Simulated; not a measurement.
# RhF4, r2SCAN: a self-consistent calculation at fixed positions

Program: an electronic-structure code (development build), plane waves with its own PAW datasets. The system is an isolated atom, molecule or cluster in a periodic box.

## Input

Lengths are in Å, energies in eV and positions fractional. Keys for the starting density, mixing and convergence are left out.

```yaml
crystal:
  lattice:
    - [13.165039, 0.0, 0.0]
    - [0.0, 12.174666, 0.0]
    - [0.0, 0.0, 13.169536]
  atoms:
    - { symbol: Rh, position: [0.499403979, 0.500505922, 0.499171611], spin: 1 }
    - { symbol: F, position: [0.615277354, 0.44332747, 0.56535011] }
    - { symbol: F, position: [0.471428263, 0.583981312, 0.615408722] }
    - { symbol: F, position: [0.384722646, 0.560467633, 0.435905066] }
    - { symbol: F, position: [0.527622443, 0.416018688, 0.384591278] }
kpoints:
  mp_grid: { grid: [1, 1, 1], shift: [0.0, 0.0, 0.0] }
magnetization:
  spin_polarized: true
scf:
  occupations: { method: fermi_dirac }
hamiltonian:
  pseudopotentials: { kind: paw }
  xc: r2scan
basis:
  ecutwfc: 500
```

## Result

- Free energy: -9649.1704 eV per cell, -1929.8341 eV per atom (its zero depends on the PAW datasets)
- Energy extrapolated to zero smearing: -9649.1696 eV per cell
- Valence electrons: 45
- k-points at the start of the run: 1
- Spin: collinear
- Total spin moment of the cell: about 3.0 μB

Electrons near each atom are the smooth valence density's integral over a sphere (radii in Å: Rh 1.40, F 0.96). The spheres may overlap, only waves up to 11 Å⁻¹ are summed, and the values aren't ionic charges. The spin moments are the program's own, from other spheres that don't overlap.

| Atom | Electrons | Spin moment, μB |
|---|---|---|
| Rh 1 | 16.55 | 1.57 |
| F 2 | 6.64 | 0.23 |
| F 3 | 6.65 | 0.23 |
| F 4 | 6.65 | 0.23 |
| F 5 | 6.65 | 0.23 |

Long-wave Fourier components of the smooth valence density, as its integral over the cell times exp(-iG·r), in electrons:

| h k l | d, Å | Re | Im |
|---|---|---|---|
| 0 0 1 | 13.169 | -39.4 | -0.02 |
| 1 0 0 | 13.165 | -40.3 | -0.10 |
| 0 1 0 | 12.175 | -41.1 | 0.21 |
| 1 0 1 | 9.311 | 33.2 | 0.14 |
| 1 0 -1 | 9.311 | 37.3 | 0.06 |
| 0 1 1 | 8.940 | 33.5 | -0.20 |
| 0 1 -1 | 8.940 | 38.9 | -0.20 |
| 1 1 0 | 8.938 | 41.4 | -0.11 |
| 1 -1 0 | 8.938 | 32.3 | 0.21 |
| 1 1 1 | 7.396 | -31.3 | 0.06 |
| 1 1 -1 | 7.396 | -41.4 | 0.14 |
| 1 -1 1 | 7.396 | -29.6 | -0.22 |
| 1 -1 -1 | 7.396 | -27.4 | -0.20 |
| 0 0 2 | 6.585 | 25.5 | 0.07 |

This state isn't known to be the ground state.
